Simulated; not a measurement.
# O3BaZr, r2SCAN: a self-consistent calculation at fixed positions

Program: an electronic-structure code (development build), plane waves with its own PAW datasets. The cell matches entry 1532743 of the Crystallography Open Database, at 0.970 times its volume per atom.

## Input

Lengths are in Å, energies in eV and positions fractional. Keys for the starting density, mixing and convergence are left out.

```yaml
crystal:
  lattice:
    - [4.149327, 0.0, 0.0]
    - [0.0, 4.149327, 0.0]
    - [0.0, 0.0, 4.149327]
  atoms:
    - { symbol: O, position: [0.0, 0.5, 0.5] }
    - { symbol: O, position: [0.5, 0.0, 0.5] }
    - { symbol: O, position: [0.5, 0.5, 0.0] }
    - { symbol: Ba, position: [0.0, 0.0, 0.0] }
    - { symbol: Zr, position: [0.5, 0.5, 0.5] }
kpoints:
  mp_grid: { grid: [4, 4, 4], shift: [0.0, 0.0, 0.0] }
magnetization:
  spin_polarized: false
scf:
  occupations: { method: fermi_dirac, width: 0.0622 }
  lower_state_search: "off"
hamiltonian:
  pseudopotentials: { kind: paw }
  xc: r2scan
basis:
  ecutwfc: 500
```

## Result

- Free energy: -11875.3519 eV per cell, -2375.0704 eV per atom (its zero depends on the PAW datasets)
- Energy extrapolated to zero smearing: -11875.3519 eV per cell
- Valence electrons: 40
- k-points at the start of the run: 10
- Spin: not polarised

Electrons near each atom are the smooth valence density's integral over a sphere (radii in Å: O 0.95, Ba 1.40, Zr 1.40). The spheres may overlap, only waves up to 11 Å⁻¹ are summed, and the values aren't ionic charges.

| Atom | Electrons |
|---|---|
| O 1 | 5.79 |
| O 2 | 5.79 |
| O 3 | 5.79 |
| Ba 4 | 7.38 |
| Zr 5 | 10.53 |

Long-wave Fourier components of the smooth valence density, as its integral over the cell times exp(-iG·r), in electrons:

| h k l | d, Å | Re | Im |
|---|---|---|---|
| 0 0 1 | 4.149 | -7.71 | 0.00 |
| 0 1 0 | 4.149 | -7.71 | 0.00 |
| 1 0 0 | 4.149 | -7.71 | 0.00 |
| 0 1 1 | 2.934 | 4.46 | 0.00 |
| 0 1 -1 | 2.934 | 4.46 | 0.00 |
| 1 0 1 | 2.934 | 4.46 | 0.00 |
| 1 0 -1 | 2.934 | 4.46 | 0.00 |
| 1 1 0 | 2.934 | 4.46 | 0.00 |
| 1 -1 0 | 2.934 | 4.46 | 0.00 |
| 1 1 1 | 2.396 | 9.07 | 0.00 |
| 1 1 -1 | 2.396 | 9.07 | 0.00 |
| 1 -1 1 | 2.396 | 9.07 | 0.00 |
| 1 -1 -1 | 2.396 | 9.07 | 0.00 |
| 0 0 2 | 2.075 | 14.3 | 0.00 |

This state isn't known to be the ground state.
